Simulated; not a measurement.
# Li2S2Rb2, r2SCAN: a self-consistent calculation at fixed positions

Program: an electronic-structure code (development build), plane waves with its own PAW datasets. The cell matches entry 7223669 of the Crystallography Open Database, at 1.045 times its volume per atom.

## Input

Lengths are in Å, energies in eV and positions fractional. Keys for the starting density, mixing and convergence are left out.

```yaml
crystal:
  lattice:
    - [4.488979, 0.0, 0.0]
    - [0.0, 4.488979, 0.0]
    - [0.0, 0.0, 7.36156]
  atoms:
    - { symbol: Li, position: [0.0, 0.0, 0.0] }
    - { symbol: Li, position: [0.5, 0.5, 0.0] }
    - { symbol: S, position: [0.0, 0.5, 0.1798] }
    - { symbol: S, position: [0.5, 0.0, 0.8202] }
    - { symbol: Rb, position: [0.0, 0.5, 0.6576] }
    - { symbol: Rb, position: [0.5, 0.0, 0.3424] }
kpoints:
  mp_grid: { grid: [4, 4, 3], shift: [0.5, 0.5, 0.0] }
magnetization:
  spin_polarized: false
scf:
  occupations: { method: fermi_dirac, width: 0.0912 }
  lower_state_search: "off"
hamiltonian:
  pseudopotentials: { kind: paw }
  xc: r2scan
basis:
  ecutwfc: 500
```

## Result

- Free energy: -8786.1981 eV per cell, -1464.3663 eV per atom (its zero depends on the PAW datasets)
- Energy extrapolated to zero smearing: -8786.1981 eV per cell
- Valence electrons: 36
- k-points at the start of the run: 6
- Spin: not polarised

Electrons near each atom are the smooth valence density's integral over a sphere (radii in Å: Li 1.40, S 1.32, Rb 1.40). The spheres may overlap, only waves up to 11 Å⁻¹ are summed, and the values aren't ionic charges.

| Atom | Electrons |
|---|---|
| Li 1 | 2.66 |
| Li 2 | 2.66 |
| S 3 | 5.31 |
| S 4 | 5.31 |
| Rb 5 | 7.48 |
| Rb 6 | 7.48 |

Long-wave Fourier components of the smooth valence density, as its integral over the cell times exp(-iG·r), in electrons:

| h k l | d, Å | Re | Im |
|---|---|---|---|
| 0 0 1 | 7.362 | 1.64 | 0.00 |
| 0 1 1 | 3.833 | 0.00 | -2.03 |
| 0 1 -1 | 3.833 | 0.00 | 2.03 |
| 1 0 1 | 3.833 | 0.00 | 2.03 |
| 1 0 -1 | 3.833 | 0.00 | -2.03 |
| 0 0 2 | 3.681 | -4.84 | 0.00 |
| 1 1 0 | 3.174 | -11.2 | 0.00 |
| 1 -1 0 | 3.174 | -11.2 | 0.00 |
| 1 1 1 | 2.915 | 5.95 | 0.00 |
| 1 1 -1 | 2.915 | 5.95 | 0.00 |
| 1 -1 1 | 2.915 | 5.95 | 0.00 |
| 1 -1 -1 | 2.915 | 5.95 | 0.00 |
| 0 1 2 | 2.846 | 0.00 | 10.8 |
| 0 1 -2 | 2.846 | 0.00 | -10.8 |

This state isn't known to be the ground state.
